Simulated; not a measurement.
# I2ZnAu, PBE: a self-consistent calculation at fixed positions

Program: an electronic-structure code (development build), plane waves with its own PAW datasets. The cell is a known structure type with other elements put in, at an estimated volume. It was generated, and needn't be a real material.

## Input

Lengths are in Å, energies in eV and positions fractional. Keys for the starting density, mixing and convergence are left out.

```yaml
crystal:
  lattice:
    - [3.500637, 0.0, 0.0]
    - [0.0, 3.500637, 0.0]
    - [0.0, 0.0, 8.739522]
  atoms:
    - { symbol: I, position: [0.5, 0.5, 0.23] }
    - { symbol: I, position: [0.5, 0.5, 0.77] }
    - { symbol: Zn, position: [0.0, 0.0, 0.0] }
    - { symbol: Au, position: [0.0, 0.0, 0.5] }
kpoints:
  mp_grid: { grid: [5, 5, 2], shift: [0.5, 0.5, 0.5] }
magnetization:
  spin_polarized: false
scf:
  occupations: { method: fermi_dirac }
  lower_state_search: "off"
hamiltonian:
  pseudopotentials: { kind: paw }
  xc: pbe
basis:
  ecutwfc: 420
```

## Result

- Free energy: -31492.2593 eV per cell, -7873.0648 eV per atom (its zero depends on the PAW datasets)
- Energy extrapolated to zero smearing: -31492.2202 eV per cell
- Valence electrons: 65
- k-points at the start of the run: 6
- Spin: not polarised

Electrons near each atom are the smooth valence density's integral over a sphere (radii in Å: I 1.40, Zn 1.40, Au 1.40). The spheres may overlap, only waves up to 11 Å⁻¹ are summed, and the values aren't ionic charges.

| Atom | Electrons |
|---|---|
| I 1 | 15.04 |
| I 2 | 15.04 |
| Zn 3 | 10.80 |
| Au 4 | 17.54 |

Long-wave Fourier components of the smooth valence density, as its integral over the cell times exp(-iG·r), in electrons:

| h k l | d, Å | Re | Im |
|---|---|---|---|
| 0 0 1 | 8.739 | -2.54 | 0.00 |
| 0 0 2 | 4.370 | -0.38 | 0.00 |
| 0 1 0 | 3.501 | -0.51 | 0.00 |
| 1 0 0 | 3.501 | -0.51 | 0.00 |
| 0 1 1 | 3.250 | -6.51 | 0.00 |
| 0 1 -1 | 3.250 | -6.51 | 0.00 |
| 1 0 1 | 3.250 | -6.51 | 0.00 |
| 1 0 -1 | 3.250 | -6.51 | 0.00 |
| 0 0 3 | 2.913 | -10.5 | 0.00 |
| 0 1 2 | 2.732 | 36.6 | 0.00 |
| 0 1 -2 | 2.732 | 36.6 | 0.00 |
| 1 0 2 | 2.732 | 36.6 | 0.00 |
| 1 0 -2 | 2.732 | 36.6 | 0.00 |
| 1 1 0 | 2.475 | 33.8 | 0.00 |

This state isn't known to be the ground state.
